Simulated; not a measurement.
# Cu3WSe4, r2SCAN: a self-consistent calculation at fixed positions

Program: an electronic-structure code (development build), plane waves with its own PAW datasets. The cell is a known structure type with other elements put in, at an estimated volume. It was generated, and needn't be a real material.

## Input

Lengths are in Å, energies in eV and positions fractional. Keys for the starting density, mixing and convergence are left out.

```yaml
crystal:
  lattice:
    - [5.720766, 0.0, 0.0]
    - [0.0, 5.720766, 0.0]
    - [0.0, 0.0, 5.720766]
  atoms:
    - { symbol: Cu, position: [0.5, 0.0, 0.0] }
    - { symbol: Cu, position: [0.0, 0.5, 0.0] }
    - { symbol: Cu, position: [0.0, 0.0, 0.5] }
    - { symbol: W, position: [0.0, 0.0, 0.0] }
    - { symbol: Se, position: [0.2372, 0.2372, 0.2372] }
    - { symbol: Se, position: [0.2372, 0.7628, 0.7628] }
    - { symbol: Se, position: [0.7628, 0.7628, 0.2372] }
    - { symbol: Se, position: [0.7628, 0.2372, 0.7628] }
kpoints:
  mp_grid: { grid: [3, 3, 3], shift: [0.0, 0.0, 0.0] }
magnetization:
  spin_polarized: false
scf:
  occupations: { method: fermi_dirac, width: 0.0226 }
  lower_state_search: "off"
hamiltonian:
  pseudopotentials: { kind: paw }
  xc: r2scan
basis:
  ecutwfc: 500
```

## Result

- Free energy: -52205.4595 eV per cell, -6525.6824 eV per atom (its zero depends on the PAW datasets)
- Energy extrapolated to zero smearing: -52205.4523 eV per cell
- Valence electrons: 135
- k-points at the start of the run: 4
- Spin: not polarised

Electrons near each atom are the smooth valence density's integral over a sphere (radii in Å: Cu 1.40, W 1.40, Se 1.40). The spheres may overlap, only waves up to 11 Å⁻¹ are summed, and the values aren't ionic charges.

| Atom | Electrons |
|---|---|
| Cu 1 | 18.65 |
| Cu 2 | 18.65 |
| Cu 3 | 18.65 |
| W 4 | 12.70 |
| Se 5 | 15.25 |
| Se 6 | 15.25 |
| Se 7 | 15.25 |
| Se 8 | 15.25 |

Long-wave Fourier components of the smooth valence density, as its integral over the cell times exp(-iG·r), in electrons:

| h k l | d, Å | Re | Im |
|---|---|---|---|
| 0 0 1 | 5.721 | 33.4 | 0.00 |
| 0 1 0 | 5.721 | 33.4 | 0.00 |
| 1 0 0 | 5.721 | 33.4 | 0.00 |
| 0 1 1 | 4.045 | -6.34 | 0.00 |
| 0 1 -1 | 4.045 | -6.34 | 0.00 |
| 1 0 1 | 4.045 | -6.34 | 0.00 |
| 1 0 -1 | 4.045 | -6.34 | 0.00 |
| 1 1 0 | 4.045 | -6.34 | 0.00 |
| 1 -1 0 | 4.045 | -6.34 | 0.00 |
| 1 1 1 | 3.303 | -37.3 | 45.6 |
| 1 1 -1 | 3.303 | -37.3 | -45.6 |
| 1 -1 1 | 3.303 | -37.3 | -45.6 |
| 1 -1 -1 | 3.303 | -37.3 | 45.6 |
| 0 0 2 | 2.860 | 8.16 | 0.00 |

This state isn't known to be the ground state.
